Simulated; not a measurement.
# PtCoF6, PBE: a self-consistent calculation at fixed positions

Program: an electronic-structure code (development build), plane waves with its own PAW datasets. The cell is strained, with displaced atoms. It was generated, and needn't be a real material.

## Input

Lengths are in Å, energies in eV and positions fractional. Keys for the starting density, mixing and convergence are left out.

```yaml
crystal:
  lattice:
    - [5.047719, -0.039821, 0.011403]
    - [-2.558346, 4.35577, 0.002803]
    - [0.033489, -2.881528, 4.485013]
  atoms:
    - { symbol: Pt, position: [0.989433, 0.994329, 0.02038] }
    - { symbol: Co, position: [0.483864, 0.995779, 0.489437] }
    - { symbol: F, position: [0.232206, 0.859471, 0.725835] }
    - { symbol: F, position: [0.858614, 0.094341, 0.745301] }
    - { symbol: F, position: [0.631152, 0.503349, 0.731238] }
    - { symbol: F, position: [0.763589, 0.12635, 0.244265] }
    - { symbol: F, position: [0.127418, 0.888077, 0.235032] }
    - { symbol: F, position: [0.369865, 0.496404, 0.248498] }
kpoints:
  mp_grid: { grid: [4, 5, 4], shift: [0.5, 0.5, 0.0] }
magnetization:
  spin_polarized: false
scf:
  occupations: { method: fermi_dirac }
  lower_state_search: "off"
hamiltonian:
  pseudopotentials: { kind: paw }
  xc: pbe
basis:
  ecutwfc: 420
```

## Result

- Free energy: -22492.3139 eV per cell, -2811.5392 eV per atom (its zero depends on the PAW datasets)
- Energy extrapolated to zero smearing: -22492.2250 eV per cell
- Valence electrons: 77
- k-points at the start of the run: 40
- Spin: not polarised

Electrons near each atom are the smooth valence density's integral over a sphere (radii in Å: Pt 1.40, Co 1.39, F 0.96). The spheres may overlap, only waves up to 11 Å⁻¹ are summed, and the values aren't ionic charges.

| Atom | Electrons |
|---|---|
| Pt 1 | 18.20 |
| Co 2 | 17.04 |
| F 3 | 6.71 |
| F 4 | 6.72 |
| F 5 | 6.75 |
| F 6 | 6.84 |
| F 7 | 6.90 |
| F 8 | 6.73 |

Long-wave Fourier components of the smooth valence density, as the integral over the cell of the density times exp(-iG·r), in electrons:

| h k l | d, Å | Re | Im |
|---|---|---|---|
| 0 0 1 | 4.491 | -1.73 | -2.68 |
| 1 -1 0 | 4.174 | 0.47 | -0.41 |
| 1 0 0 | 4.131 | 0.18 | -0.16 |
| 0 1 -1 | 4.122 | 1.43 | 2.18 |
| 1 -1 1 | 3.683 | 31.0 | 1.16 |
| 0 1 0 | 3.652 | 31.2 | 1.66 |
| 1 0 -1 | 3.634 | 31.7 | 2.99 |
| 1 -1 -1 | 2.670 | 16.5 | 2.29 |
| 1 0 1 | 2.667 | 16.6 | 1.22 |
| 0 1 -2 | 2.655 | 14.6 | 1.89 |
| 1 -2 1 | 2.526 | 5.79 | -0.21 |
| 2 -1 0 | 2.524 | 5.97 | 2.78 |
| 1 1 -1 | 2.491 | 8.27 | 3.51 |
| 1 -1 2 | 2.299 | -5.67 | -4.18 |

This state isn't known to be the ground state. Spin polarisation was switched off, and a magnetic state may lie much lower.
